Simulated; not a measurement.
# Cl8Pa2, ωPBEh: a self-consistent calculation at fixed positions

Program: an electronic-structure code (development build), plane waves with its own PAW datasets. The cell matches entry 4031206 of the Crystallography Open Database, at 1.041 times its volume per atom.

## Input

Lengths are in Å, energies in eV and positions fractional. Keys for the starting density, mixing and convergence are left out.

```yaml
crystal:
  lattice:
    - [-4.244752, 4.244752, 3.790735]
    - [4.244752, -4.244752, 3.790735]
    - [4.244752, 4.244752, -3.790735]
  atoms:
    - { symbol: Cl, position: [0.352, 0.795, 0.557] }
    - { symbol: Cl, position: [0.795, 0.738, 0.443] }
    - { symbol: Cl, position: [0.738, 0.795, 0.943] }
    - { symbol: Cl, position: [0.795, 0.352, 0.057] }
    - { symbol: Cl, position: [0.648, 0.205, 0.443] }
    - { symbol: Cl, position: [0.205, 0.648, 0.943] }
    - { symbol: Cl, position: [0.262, 0.205, 0.057] }
    - { symbol: Cl, position: [0.205, 0.262, 0.557] }
    - { symbol: Pa, position: [0.125, 0.875, 0.25] }
    - { symbol: Pa, position: [0.875, 0.125, 0.75] }
kpoints:
  mp_grid: { grid: [2, 2, 2], shift: [0, 0, 0] }
magnetization:
  spin_polarized: false
scf:
  occupations: { method: fermi_dirac }
hamiltonian:
  pseudopotentials: { kind: paw }
  xc: wpbeh
basis:
  ecutwfc: 420
```

## Result

The hybrid ran on the mesh above. Its free energy and density were then corrected to a 3×3×3 mesh, by adding the change that a PBE run showed between the two meshes.

- Free energy: -35934.1758 eV per cell, -3593.4176 eV per atom (its zero depends on the PAW datasets)
- Valence electrons: 82
- k-points at the start of the run: 4
- Spin: not polarised

Electrons near each atom are the smooth valence density's integral over a sphere (radii in Å: Cl 1.28, Pa 1.40). The spheres may overlap, only waves up to 11 Å⁻¹ are summed, and the values aren't ionic charges.

| Atom | Electrons |
|---|---|
| Cl 1 | 6.26 |
| Cl 2 | 6.26 |
| Cl 3 | 6.26 |
| Cl 4 | 6.26 |
| Cl 5 | 6.26 |
| Cl 6 | 6.26 |
| Cl 7 | 6.26 |
| Cl 8 | 6.26 |
| Pa 9 | 9.47 |
| Pa 10 | 9.47 |

Long-wave Fourier components of the smooth valence density, as its integral over the cell times exp(-iG·r), in electrons:

| h k l | d, Å | Re | Im |
|---|---|---|---|
| 0 1 0 | 5.655 | 11.6 | 0.00 |
| 0 1 -1 | 5.655 | -11.6 | 0.00 |
| 1 0 0 | 5.655 | 11.6 | 0.00 |
| 1 0 -1 | 5.655 | 11.6 | 0.00 |
| 1 -1 1 | 4.245 | -19.2 | 0.00 |
| 1 -1 -1 | 4.245 | 19.2 | 0.00 |
| 0 1 1 | 3.395 | -1.06 | 0.00 |
| 0 1 -2 | 3.395 | 1.06 | 0.00 |
| 1 0 1 | 3.395 | 1.06 | 0.00 |
| 1 0 -2 | 3.395 | 1.06 | 0.00 |
| 1 -2 0 | 3.395 | 1.06 | 0.00 |
| 1 -2 1 | 3.395 | 1.06 | 0.00 |
| 2 -1 0 | 3.395 | 1.06 | 0.00 |
| 2 -1 -1 | 3.395 | -1.06 | 0.00 |

This state isn't known to be the ground state.
